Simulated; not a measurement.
# Pb2W2Br8, a composed functional: a self-consistent calculation at fixed positions

Program: an electronic-structure code (development build), plane waves with its own PAW datasets. The cell is a known structure type with other elements put in, then strained and with its atoms displaced. It was generated, and needn't be a real material.

## Input

Lengths are in Å, energies in eV and positions fractional. Keys for the starting density, mixing and convergence are left out.

```yaml
crystal:
  lattice:
    - [6.464192, 3.647487, -0.204627]
    - [6.619407, -3.894227, -0.147989]
    - [0.438193, 0.040109, -6.712059]
  atoms:
    - { symbol: Pb, position: [0.250941, 0.257573, 0.532283] }
    - { symbol: Pb, position: [0.725815, 0.753276, 0.482697] }
    - { symbol: W, position: [0.769403, 0.2408, 0.97918] }
    - { symbol: W, position: [0.242397, 0.765106, 0.983118] }
    - { symbol: Br, position: [0.428362, 0.890148, 0.695662] }
    - { symbol: Br, position: [0.098682, 0.601269, 0.281601] }
    - { symbol: Br, position: [0.609138, 0.099951, 0.267176] }
    - { symbol: Br, position: [0.891095, 0.41233, 0.695577] }
    - { symbol: Br, position: [0.107448, 0.117691, 0.184379] }
    - { symbol: Br, position: [0.884866, 0.896293, 0.789087] }
    - { symbol: Br, position: [0.428181, 0.398374, 0.820855] }
    - { symbol: Br, position: [0.582376, 0.570912, 0.181647] }
kpoints:
  mp_grid: { grid: [3, 3, 3], shift: [0.0, 0.5, 0.0] }
magnetization:
  spin_polarized: false
scf:
  occupations: { method: fermi_dirac }
  lower_state_search: "off"
hamiltonian:
  pseudopotentials: { kind: paw }
  xc: { exchange: rpw86, correlation: pbe }
basis:
  ecutwfc: 420
```

## Result

- Free energy: -67435.9807 eV per cell, -5619.6651 eV per atom (its zero depends on the PAW datasets)
- Energy extrapolated to zero smearing: -67435.8037 eV per cell
- Valence electrons: 112
- k-points at the start of the run: 14
- Spin: not polarised

Electrons near each atom are the smooth valence density's integral over a sphere (radii in Å: Pb 1.40, W 1.40, Br 1.40). The spheres may overlap, only waves up to 11 Å⁻¹ are summed, and the values aren't ionic charges.

| Atom | Electrons |
|---|---|
| Pb 1 | 12.12 |
| Pb 2 | 12.28 |
| W 3 | 12.30 |
| W 4 | 12.14 |
| Br 5 | 6.43 |
| Br 6 | 6.20 |
| Br 7 | 6.21 |
| Br 8 | 6.33 |
| Br 9 | 6.10 |
| Br 10 | 6.11 |
| Br 11 | 6.20 |
| Br 12 | 6.17 |

Long-wave Fourier components of the smooth valence density, as its integral over the cell times exp(-iG·r), in electrons:

| h k l | d, Å | Re | Im |
|---|---|---|---|
| 0 0 1 | 6.697 | 3.42 | 3.55 |
| 0 1 0 | 6.641 | 0.11 | -0.66 |
| 1 1 0 | 6.512 | 0.76 | -1.42 |
| 1 0 0 | 6.412 | -1.63 | 1.79 |
| 1 1 1 | 4.901 | 47.3 | 1.22 |
| 0 1 1 | 4.796 | 2.84 | -1.05 |
| 1 0 1 | 4.774 | 2.51 | -0.96 |
| 0 1 -1 | 4.639 | -0.37 | -2.10 |
| 1 0 -1 | 4.501 | 1.40 | -0.18 |
| 1 1 -1 | 4.467 | 42.7 | -0.01 |
| 1 2 0 | 3.830 | -0.43 | 0.13 |
| 1 -1 0 | 3.768 | 0.23 | 2.33 |
| 2 1 0 | 3.698 | 1.18 | 0.55 |
| 1 2 1 | 3.435 | -3.68 | 1.31 |

This state isn't known to be the ground state.
